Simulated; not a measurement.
# Al6Y6Ge4Ni2, PBE: a self-consistent calculation at fixed positions

Program: an electronic-structure code (development build), plane waves with its own PAW datasets. The cell is disordered. It was generated, and needn't be a real material.

## Input

Lengths are in Å, energies in eV and positions fractional. Keys for the starting density, mixing and convergence are left out.

```yaml
crystal:
  lattice:
    - [6.832342, -0.073588, -1.23822]
    - [-0.224001, 8.015525, 0.387384]
    - [-0.656363, 1.040674, 7.073389]
  atoms:
    - { symbol: Al, position: [0.883741, 0.265887, 0.678206] }
    - { symbol: Al, position: [0.434855, 0.59887, 0.48266] }
    - { symbol: Al, position: [0.524569, 0.542106, 0.170174] }
    - { symbol: Al, position: [0.353389, 0.140373, 0.106] }
    - { symbol: Al, position: [0.042116, 0.593021, 0.14708] }
    - { symbol: Al, position: [0.254298, 0.841071, 0.251199] }
    - { symbol: "Y", position: [0.242463, 0.278209, 0.437588] }
    - { symbol: "Y", position: [0.703899, 0.493749, 0.861929] }
    - { symbol: "Y", position: [0.576743, 0.092509, 0.83578] }
    - { symbol: "Y", position: [0.196081, 0.462271, 0.871099] }
    - { symbol: "Y", position: [0.129003, 0.937248, 0.833154] }
    - { symbol: "Y", position: [0.753387, 0.231291, 0.280047] }
    - { symbol: Ge, position: [0.880464, 0.867733, 0.100446] }
    - { symbol: Ge, position: [0.992176, 0.16654, 0.033237] }
    - { symbol: Ge, position: [0.666494, 0.874497, 0.358869] }
    - { symbol: Ge, position: [0.101642, 0.650606, 0.478961] }
    - { symbol: Ni, position: [0.773123, 0.558254, 0.477452] }
    - { symbol: Ni, position: [0.034548, 0.954813, 0.416593] }
kpoints:
  mp_grid: { grid: [3, 3, 3], shift: [0.5, 0.0, 0.5] }
magnetization:
  spin_polarized: false
scf:
  occupations: { method: fermi_dirac }
  lower_state_search: "off"
hamiltonian:
  pseudopotentials: { kind: paw }
  xc: pbe
basis:
  ecutwfc: 420
```

## Result

- Free energy: -55175.5157 eV per cell, -3065.3064 eV per atom (its zero depends on the PAW datasets)
- Energy extrapolated to zero smearing: -55175.2970 eV per cell
- Valence electrons: 176
- k-points at the start of the run: 14
- Spin: not polarised

Electrons near each atom are the smooth valence density's integral over a sphere (radii in Å: Al 1.40, Y 1.40, Ge 1.40, Ni 1.38). The spheres may overlap, only waves up to 11 Å⁻¹ are summed, and the values aren't ionic charges.

| Atom | Electrons |
|---|---|
| Al 1 | 2.33 |
| Al 2 | 2.42 |
| Al 3 | 2.14 |
| Al 4 | 2.36 |
| Al 5 | 2.36 |
| Al 6 | 2.55 |
| Y 7 | 8.90 |
| Y 8 | 9.01 |
| Y 9 | 8.99 |
| Y 10 | 9.03 |
| Y 11 | 8.97 |
| Y 12 | 9.06 |
| Ge 13 | 13.25 |
| Ge 14 | 13.34 |
| Ge 15 | 12.85 |
| Ge 16 | 13.34 |
| Ni 17 | 17.76 |
| Ni 18 | 17.75 |

Long-wave Fourier components of the smooth valence density, as its integral over the cell times exp(-iG·r), in electrons:

| h k l | d, Å | Re | Im |
|---|---|---|---|
| 0 1 0 | 7.874 | 11.1 | 6.93 |
| 0 0 1 | 6.793 | -16.9 | -21.2 |
| 1 0 0 | 6.691 | 42.5 | 20.0 |
| 0 1 1 | 5.706 | 24.0 | -38.8 |
| 1 0 -1 | 5.554 | -18.8 | 10.4 |
| 1 1 0 | 5.113 | 7.95 | 6.55 |
| 1 -1 0 | 5.085 | 21.4 | -11.4 |
| 1 -1 -1 | 4.898 | -9.23 | 34.6 |
| 0 1 -1 | 4.720 | 4.50 | -5.26 |
| 1 1 -1 | 4.248 | 3.02 | 3.06 |
| 1 0 1 | 4.241 | 11.0 | -13.1 |
| 1 1 1 | 3.940 | 15.8 | -1.19 |
| 0 2 0 | 3.937 | 21.5 | 0.24 |
| 0 2 1 | 3.726 | 5.53 | 21.6 |

This state isn't known to be the ground state.
